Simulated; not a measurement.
# Hg4S4Cl4Cu4, LDA: a self-consistent calculation at fixed positions

Program: an electronic-structure code (development build), plane waves with its own PAW datasets. The cell is disordered. It was generated, and needn't be a real material.

## Input

Lengths are in Å, energies in eV and positions fractional. Keys for the starting density, mixing and convergence are left out.

```yaml
crystal:
  lattice:
    - [7.868664, -0.482915, 0.059151]
    - [0.509238, 6.234867, -2.739329]
    - [0.427312, 5.193755, 5.630905]
  atoms:
    - { symbol: Hg, position: [0.720716, 0.767473, 0.922716] }
    - { symbol: Hg, position: [0.074897, 0.966568, 0.529036] }
    - { symbol: S, position: [0.362796, 0.666044, 0.479005] }
    - { symbol: S, position: [0.644727, 0.194179, 0.639542] }
    - { symbol: S, position: [0.52544, 0.467975, 0.807426] }
    - { symbol: S, position: [0.004259, 0.085919, 0.85843] }
    - { symbol: Hg, position: [0.699093, 0.849726, 0.495323] }
    - { symbol: Hg, position: [0.174186, 0.562148, 0.832645] }
    - { symbol: Cl, position: [0.851892, 0.464171, 0.721196] }
    - { symbol: Cl, position: [0.574985, 0.472538, 0.301688] }
    - { symbol: Cl, position: [0.076281, 0.327608, 0.201405] }
    - { symbol: Cl, position: [0.110346, 0.390827, 0.523508] }
    - { symbol: Cu, position: [0.978157, 0.769783, 0.228587] }
    - { symbol: Cu, position: [0.396981, 0.110424, 0.279556] }
    - { symbol: Cu, position: [0.752068, 0.220491, 0.095891] }
    - { symbol: Cu, position: [0.349933, 0.792052, 0.070251] }
kpoints:
  mp_grid: { grid: [3, 3, 3], shift: [0.5, 0.0, 0.0] }
magnetization:
  spin_polarized: false
scf:
  occupations: { method: gaussian, width: 0.0443 }
  lower_state_search: "off"
hamiltonian:
  pseudopotentials: { kind: paw }
  xc: lda
basis:
  ecutwfc: 420
```

## Result

- Free energy: -87954.7704 eV per cell, -5497.1732 eV per atom (its zero depends on the PAW datasets)
- Energy extrapolated to zero smearing: -87954.7648 eV per cell
- Valence electrons: 208
- k-points at the start of the run: 14
- Spin: not polarised

Electrons near each atom are the smooth valence density's integral over a sphere (radii in Å: Hg 1.40, S 1.32, Cl 1.28, Cu 1.40). The spheres may overlap, only waves up to 11 Å⁻¹ are summed, and the values aren't ionic charges.

| Atom | Electrons |
|---|---|
| Hg 1 | 18.41 |
| Hg 2 | 18.43 |
| S 3 | 4.89 |
| S 4 | 4.89 |
| S 5 | 4.91 |
| S 6 | 4.88 |
| Hg 7 | 18.44 |
| Hg 8 | 18.42 |
| Cl 9 | 6.10 |
| Cl 10 | 6.01 |
| Cl 11 | 6.07 |
| Cl 12 | 6.10 |
| Cu 13 | 17.88 |
| Cu 14 | 17.89 |
| Cu 15 | 17.88 |
| Cu 16 | 17.89 |

Long-wave Fourier components of the smooth valence density, as the integral over the cell of the density times exp(-iG·r), in electrons:

| h k l | d, Å | Re | Im |
|---|---|---|---|
| 1 0 0 | 7.882 | 10.9 | 7.73 |
| 0 0 1 | 7.248 | 8.44 | -18.8 |
| 0 1 0 | 6.452 | 16.5 | 33.1 |
| 0 1 1 | 5.867 | -27.5 | -21.2 |
| 1 0 1 | 5.376 | -12.9 | 15.4 |
| 1 0 -1 | 5.295 | -3.66 | -5.42 |
| 1 1 0 | 5.016 | 0.33 | 14.7 |
| 1 -1 0 | 4.969 | -4.79 | 2.39 |
| 1 1 1 | 4.755 | 12.1 | -1.93 |
| 1 -1 -1 | 4.659 | -1.80 | 1.32 |
| 0 1 -1 | 4.186 | -11.0 | 30.7 |
| 2 0 0 | 3.941 | -16.4 | -12.1 |
| 0 1 2 | 3.723 | 9.88 | 7.96 |
| 1 -1 1 | 3.701 | -59.9 | 19.9 |

This state isn't known to be the ground state.
